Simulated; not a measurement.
# B2Pr2Pd6, PBE: a self-consistent calculation at fixed positions

Program: an electronic-structure code (development build), plane waves with its own PAW datasets. The cell matches entry 1511296 of the Crystallography Open Database, at 0.999 times its volume per atom.

## Input

Lengths are in Å, energies in eV and positions fractional. Keys for the starting density, mixing and convergence are left out.

```yaml
crystal:
  lattice:
    - [4.19281709, 4.19281709, 0.0]
    - [0.0, 4.19281709, 4.19281709]
    - [4.19281709, 0.0, 4.19281709]
  atoms:
    - { symbol: B, position: [0.25, 0.25, 0.25] }
    - { symbol: B, position: [0.75, 0.75, 0.75] }
    - { symbol: Pr, position: [0.0, 0.0, 0.0], spin: 2.0 }
    - { symbol: Pr, position: [0.5, 0.5, 0.5], spin: -2.0 }
    - { symbol: Pd, position: [0.0, 0.5, 0.0], spin: 1.0 }
    - { symbol: Pd, position: [0.5, 0.0, 0.5], spin: -1.0 }
    - { symbol: Pd, position: [0.0, 0.0, 0.5], spin: 1.0 }
    - { symbol: Pd, position: [0.5, 0.5, 0.0], spin: -1.0 }
    - { symbol: Pd, position: [0.0, 0.5, 0.5], spin: 1.0 }
    - { symbol: Pd, position: [0.5, 0.0, 0.0], spin: -1.0 }
kpoints:
  mp_grid: { grid: [4, 4, 4], shift: [0.0, 0.0, 0.0] }
magnetization:
  spin_polarized: true
scf:
  occupations: { method: fermi_dirac }
hamiltonian:
  pseudopotentials: { kind: paw }
  xc: pbe
basis:
  ecutwfc: 420
```

## Result

- Free energy: -56022.2417 eV per cell, -5602.2242 eV per atom (its zero depends on the PAW datasets)
- Energy extrapolated to zero smearing: -56021.9971 eV per cell
- Valence electrons: 140
- k-points at the start of the run: 13
- Spin: collinear
- Total spin moment of the cell: about 0.0 μB

Electrons near each atom are the smooth valence density's integral over a sphere (radii in Å: B 1.15, Pr 1.40, Pd 1.40). The spheres may overlap, only waves up to 11 Å⁻¹ are summed, and the values aren't ionic charges. The spin moments are the program's own, from other spheres that don't overlap.

| Atom | Electrons | Spin moment, μB |
|---|---|---|
| B 1 | 3.35 | 0.00 |
| B 2 | 3.35 | 0.00 |
| Pr 3 | 10.59 | 2.04 |
| Pr 4 | 10.59 | -2.04 |
| Pd 5 | 17.65 | 0.00 |
| Pd 6 | 17.65 | 0.00 |
| Pd 7 | 17.65 | 0.00 |
| Pd 8 | 17.65 | 0.00 |
| Pd 9 | 17.65 | 0.00 |
| Pd 10 | 17.65 | 0.00 |

Long-wave Fourier components of the smooth valence density, as its integral over the cell times exp(-iG·r), in electrons:

| h k l | d, Å | Re | Im |
|---|---|---|---|
| 0 1 1 | 4.193 | -16.2 | 0.00 |
| 1 0 1 | 4.193 | -16.2 | 0.00 |
| 1 1 0 | 4.193 | -16.2 | 0.00 |
| 0 1 -1 | 2.965 | -9.36 | 0.00 |
| 1 0 -1 | 2.965 | -9.36 | 0.00 |
| 1 1 2 | 2.965 | -9.36 | 0.00 |
| 1 2 1 | 2.965 | -9.36 | 0.00 |
| 1 -1 0 | 2.965 | -9.36 | 0.00 |
| 2 1 1 | 2.965 | -9.36 | 0.00 |
| 0 0 2 | 2.421 | 62.9 | 0.00 |
| 0 2 0 | 2.421 | 62.9 | 0.00 |
| 2 0 0 | 2.421 | 62.9 | 0.00 |
| 2 2 2 | 2.421 | 62.9 | 0.00 |
| 0 2 2 | 2.096 | 54.1 | 0.00 |

This state isn't known to be the ground state. An open f shell has many self-consistent states, and a run often ends in a higher one.
